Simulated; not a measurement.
# O6K2YRu, PBE: a self-consistent calculation at fixed positions

Program: an electronic-structure code (development build), plane waves with its own PAW datasets. The cell is a known structure type with other elements put in, then strained and with its atoms displaced. It was generated, and needn't be a real material.

## Input

Lengths are in Å, energies in eV and positions fractional. Keys for the starting density, mixing and convergence are left out.

```yaml
crystal:
  lattice:
    - [0.145452, 4.290794, 4.230636]
    - [4.17462, 0.105238, 4.27085]
    - [4.116558, 4.272945, 0.1633]
  atoms:
    - { symbol: O, position: [0.733776, 0.265324, 0.258559] }
    - { symbol: O, position: [0.256948, 0.762018, 0.246988] }
    - { symbol: O, position: [0.265465, 0.738285, 0.721571] }
    - { symbol: O, position: [0.726136, 0.250289, 0.751518] }
    - { symbol: O, position: [0.256293, 0.281618, 0.726972] }
    - { symbol: O, position: [0.745923, 0.724261, 0.252787] }
    - { symbol: K, position: [0.248231, 0.276764, 0.240994] }
    - { symbol: K, position: [0.758161, 0.757438, 0.747804] }
    - { symbol: "Y", position: [0.021556, 0.002755, 0.96131] }
    - { symbol: Ru, position: [0.49024, 0.504502, 0.507756] }
kpoints:
  mp_grid: { grid: [4, 4, 4], shift: [0.0, 0.0, 0.0] }
magnetization:
  spin_polarized: false
scf:
  occupations: { method: tetrahedron }
  lower_state_search: "off"
hamiltonian:
  pseudopotentials: { kind: paw }
  xc: pbe
basis:
  ecutwfc: 420
```

## Result

- Free energy: -16209.4374 eV per cell, -1620.9437 eV per atom (its zero depends on the PAW datasets)
- Valence electrons: 81
- k-points at the start of the run: 36
- Spin: not polarised

Electrons near each atom are the smooth valence density's integral over a sphere (radii in Å: O 0.95, K 1.40, Y 1.40, Ru 1.40). The spheres may overlap, only waves up to 11 Å⁻¹ are summed, and the values aren't ionic charges.

| Atom | Electrons |
|---|---|
| O 1 | 5.57 |
| O 2 | 5.57 |
| O 3 | 5.74 |
| O 4 | 5.61 |
| O 5 | 5.65 |
| O 6 | 5.57 |
| K 7 | 7.87 |
| K 8 | 7.87 |
| Y 9 | 9.28 |
| Ru 10 | 15.74 |

Long-wave Fourier components of the smooth valence density, as its integral over the cell times exp(-iG·r), in electrons:

| h k l | d, Å | Re | Im |
|---|---|---|---|
| 1 1 1 | 4.958 | -8.56 | 0.72 |
| 0 1 0 | 4.797 | -8.01 | 0.33 |
| 1 0 0 | 4.729 | -6.80 | -1.81 |
| 0 0 1 | 4.704 | -6.57 | 2.25 |
| 1 0 1 | 4.227 | 16.4 | 1.38 |
| 1 1 0 | 4.164 | 16.6 | 1.26 |
| 0 1 1 | 4.069 | 16.3 | 1.17 |
| 2 1 1 | 3.010 | 16.0 | -1.37 |
| 1 2 1 | 2.984 | 15.9 | -2.73 |
| 1 1 2 | 2.961 | 15.4 | 0.23 |
| 0 1 -1 | 2.925 | 15.3 | -2.11 |
| 1 -1 0 | 2.903 | 15.1 | 0.23 |
| 1 0 -1 | 2.841 | 14.6 | 0.11 |
| 2 1 2 | 2.584 | -3.33 | 0.83 |

This state isn't known to be the ground state.
